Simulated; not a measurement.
# La2As4Cu2, PBE: a self-consistent calculation at fixed positions

Program: an electronic-structure code (development build), plane waves with its own PAW datasets. The cell is a known structure type with other elements put in, at an estimated volume. It was generated, and needn't be a real material.

## Input

Lengths are in Å, energies in eV and positions fractional. Keys for the starting density, mixing and convergence are left out.

```yaml
crystal:
  lattice:
    - [3.959802, 0.0, 0.0]
    - [0.0, 3.959802, 0.0]
    - [0.0, 0.0, 10.04643]
  atoms:
    - { symbol: La, position: [0.25, 0.25, 0.23632] }
    - { symbol: La, position: [0.75, 0.75, 0.76368] }
    - { symbol: As, position: [0.75, 0.25, 0.0] }
    - { symbol: As, position: [0.25, 0.75, 0.0] }
    - { symbol: As, position: [0.75, 0.75, 0.33565] }
    - { symbol: As, position: [0.25, 0.25, 0.66435] }
    - { symbol: Cu, position: [0.75, 0.25, 0.5] }
    - { symbol: Cu, position: [0.25, 0.75, 0.5] }
kpoints:
  mp_grid: { grid: [5, 5, 2], shift: [0.0, 0.0, 0.0] }
magnetization:
  spin_polarized: true
  magnetic_field: 290.9
scf:
  occupations: { method: fermi_dirac }
hamiltonian:
  pseudopotentials: { kind: paw }
  xc: pbe
basis:
  ecutwfc: 420
```

## Result

- Free energy: -45181.5692 eV per cell, -5647.6961 eV per atom (its zero depends on the PAW datasets)
- Energy extrapolated to zero smearing: -45181.5260 eV per cell
- Valence electrons: 120
- k-points at the start of the run: 12
- Spin: collinear, with every site's spin moment under 0.01 μB

Electrons near each atom are the smooth valence density's integral over a sphere (radii in Å: La 1.40, As 1.40, Cu 1.40). The spheres may overlap, only waves up to 11 Å⁻¹ are summed, and the values aren't ionic charges.

| Atom | Electrons |
|---|---|
| La 1 | 8.32 |
| La 2 | 8.32 |
| As 3 | 14.00 |
| As 4 | 14.00 |
| As 5 | 14.31 |
| As 6 | 14.31 |
| Cu 7 | 18.53 |
| Cu 8 | 18.53 |

Long-wave Fourier components of the smooth valence density, as its integral over the cell times exp(-iG·r), in electrons:

| h k l | d, Å | Re | Im |
|---|---|---|---|
| 0 0 1 | 10.046 | -21.3 | 0.00 |
| 0 0 2 | 5.023 | 33.0 | 0.00 |
| 0 1 1 | 3.684 | 8.70 | 0.00 |
| 0 1 -1 | 3.684 | -8.70 | 0.00 |
| 1 0 1 | 3.684 | 8.70 | 0.00 |
| 1 0 -1 | 3.684 | -8.70 | 0.00 |
| 0 0 3 | 3.349 | 10.0 | 0.00 |
| 0 1 2 | 3.110 | -19.6 | 0.00 |
| 0 1 -2 | 3.110 | 19.6 | 0.00 |
| 1 0 2 | 3.110 | -19.6 | 0.00 |
| 1 0 -2 | 3.110 | 19.6 | 0.00 |
| 1 1 0 | 2.800 | 21.2 | 0.00 |
| 1 -1 0 | 2.800 | -21.2 | 0.00 |
| 1 1 1 | 2.697 | 0.05 | 0.00 |

This state isn't known to be the ground state.
